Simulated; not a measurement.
# YbSi2Os2, a composed functional: a self-consistent calculation at fixed positions

Program: an electronic-structure code (development build), plane waves with its own PAW datasets. The cell is a known structure type with other elements put in, at an estimated volume. It was generated, and needn't be a real material.

## Input

Lengths are in Å, energies in eV and positions fractional. Keys for the starting density, mixing and convergence are left out.

```yaml
crystal:
  lattice:
    - [0.0, 4.100169, 0.0]
    - [4.100169, 0.0, 0.0]
    - [2.050084, 2.050084, -4.794986]
  atoms:
    - { symbol: Yb, position: [0.0, 0.0, 0.0] }
    - { symbol: Si, position: [0.3726, 0.3726, 0.2548] }
    - { symbol: Si, position: [0.6274, 0.6274, 0.7452] }
    - { symbol: Os, position: [0.75, 0.25, 0.5] }
    - { symbol: Os, position: [0.25, 0.75, 0.5] }
kpoints:
  mp_grid: { grid: [5, 5, 4], shift: [0.5, 0.5, 0.5] }
magnetization:
  spin_polarized: false
scf:
  occupations: { method: fermi_dirac }
  lower_state_search: "off"
hamiltonian:
  pseudopotentials: { kind: paw }
  xc: { exchange: { rpw86: 0.23, pbe: 0.77 }, correlation: lyp }
basis:
  ecutwfc: 420
```

## Result

- Free energy: -37857.6826 eV per cell, -7571.5365 eV per atom (its zero depends on the PAW datasets)
- Energy extrapolated to zero smearing: -37857.5917 eV per cell
- Valence electrons: 64
- k-points at the start of the run: 30
- Spin: not polarised

Electrons near each atom are the smooth valence density's integral over a sphere (radii in Å: Yb 1.40, Si 1.40, Os 1.40). The spheres may overlap, only waves up to 11 Å⁻¹ are summed, and the values aren't ionic charges.

| Atom | Electrons |
|---|---|
| Yb 1 | 22.10 |
| Si 2 | 4.30 |
| Si 3 | 4.30 |
| Os 4 | 15.26 |
| Os 5 | 15.26 |

Long-wave Fourier components of the smooth valence density, as its integral over the cell times exp(-iG·r), in electrons:

| h k l | d, Å | Re | Im |
|---|---|---|---|
| 0 0 1 | 4.795 | -5.43 | 0.00 |
| 0 1 1 | 3.770 | 15.9 | 0.00 |
| 1 0 1 | 3.770 | 15.9 | 0.00 |
| 0 1 0 | 3.770 | 15.9 | 0.00 |
| 1 0 0 | 3.770 | 15.9 | 0.00 |
| 1 1 1 | 2.899 | 0.53 | 0.00 |
| 1 -1 0 | 2.899 | 0.53 | 0.00 |
| 0 1 2 | 2.521 | 15.6 | 0.00 |
| 1 0 2 | 2.521 | 15.6 | 0.00 |
| 0 1 -1 | 2.521 | 15.6 | 0.00 |
| 1 0 -1 | 2.521 | 15.6 | 0.00 |
| 1 1 0 | 2.481 | 28.9 | 0.00 |
| 1 1 2 | 2.481 | 28.9 | 0.00 |
| 1 -1 1 | 2.481 | 28.9 | 0.00 |

This state isn't known to be the ground state.
